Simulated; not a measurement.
# VF3K, B3LYP: a self-consistent calculation at fixed positions

Program: an electronic-structure code (development build), plane waves with its own PAW datasets. The cell is strained, with displaced atoms. It was generated, and needn't be a real material.

## Input

Lengths are in Å, energies in eV and positions fractional. Keys for the starting density, mixing and convergence are left out.

```yaml
crystal:
  lattice:
    - [4.213955, -0.004299, 0.027186]
    - [-0.004299, 4.311176, 0.04821]
    - [0.027186, 0.04821, 4.139845]
  atoms:
    - { symbol: V, position: [0.498702, 0.483826, 0.487723], spin: 2.0 }
    - { symbol: F, position: [0.51022, 0.501907, 0.056129], spin: 0.0 }
    - { symbol: F, position: [0.022974, 0.492949, 0.542723], spin: 0.0 }
    - { symbol: F, position: [0.450475, 0.053391, 0.524462], spin: 0.0 }
    - { symbol: K, position: [0.018421, 0.017025, 0.967059], spin: 0.0 }
kpoints:
  mp_grid: { grid: [4, 4, 4], shift: [0, 0, 0] }
magnetization:
  spin_polarized: true
scf:
  occupations: { method: gaussian, width: 0.1768 }
hamiltonian:
  pseudopotentials: { kind: paw }
  xc: b3lyp
basis:
  ecutwfc: 420
```

## Result

- Free energy: -6899.8788 eV per cell, -1379.9758 eV per atom (its zero depends on the PAW datasets)
- Energy extrapolated to zero smearing: -6899.8788 eV per cell
- Valence electrons: 43
- k-points at the start of the run: 36
- Spin: collinear
- Total spin moment of the cell: about 3.0 μB

Electrons near each atom are the smooth valence density's integral over a sphere (radii in Å: V 1.40, F 0.96, K 1.40). The spheres may overlap, only waves up to 11 Å⁻¹ are summed, and the values aren't ionic charges. The spin moments are the program's own, from other spheres that don't overlap.

| Atom | Electrons | Spin moment, μB |
|---|---|---|
| V 1 | 12.79 | 1.98 |
| F 2 | 6.82 | 0.05 |
| F 3 | 6.76 | 0.03 |
| F 4 | 6.79 | 0.04 |
| K 5 | 7.83 | 0.00 |

Long-wave Fourier components of the smooth valence density, as its integral over the cell times exp(-iG·r), in electrons:

| h k l | d, Å | Re | Im |
|---|---|---|---|
| 0 1 0 | 4.310 | -10.3 | -4.03 |
| 1 0 0 | 4.214 | -9.71 | -3.28 |
| 0 0 1 | 4.139 | -10.1 | 1.02 |
| 0 1 1 | 3.020 | 8.65 | 5.41 |
| 1 -1 0 | 3.017 | 9.11 | -3.46 |
| 1 1 0 | 3.010 | 7.76 | 0.08 |
| 1 0 1 | 2.972 | 8.65 | 6.52 |
| 0 1 -1 | 2.952 | 7.70 | -0.48 |
| 1 0 -1 | 2.934 | 7.17 | -1.92 |
| 1 1 1 | 2.464 | 10.8 | -6.12 |
| 1 -1 -1 | 2.446 | 9.72 | 5.72 |
| 1 -1 1 | 2.430 | 9.78 | -0.85 |
| 1 1 -1 | 2.405 | 10.5 | 0.86 |
| 0 2 0 | 2.155 | 21.6 | -1.89 |

This state isn't known to be the ground state. A hybrid can settle in a wrong state on a partly filled d or f shell, so these values are doubtful.
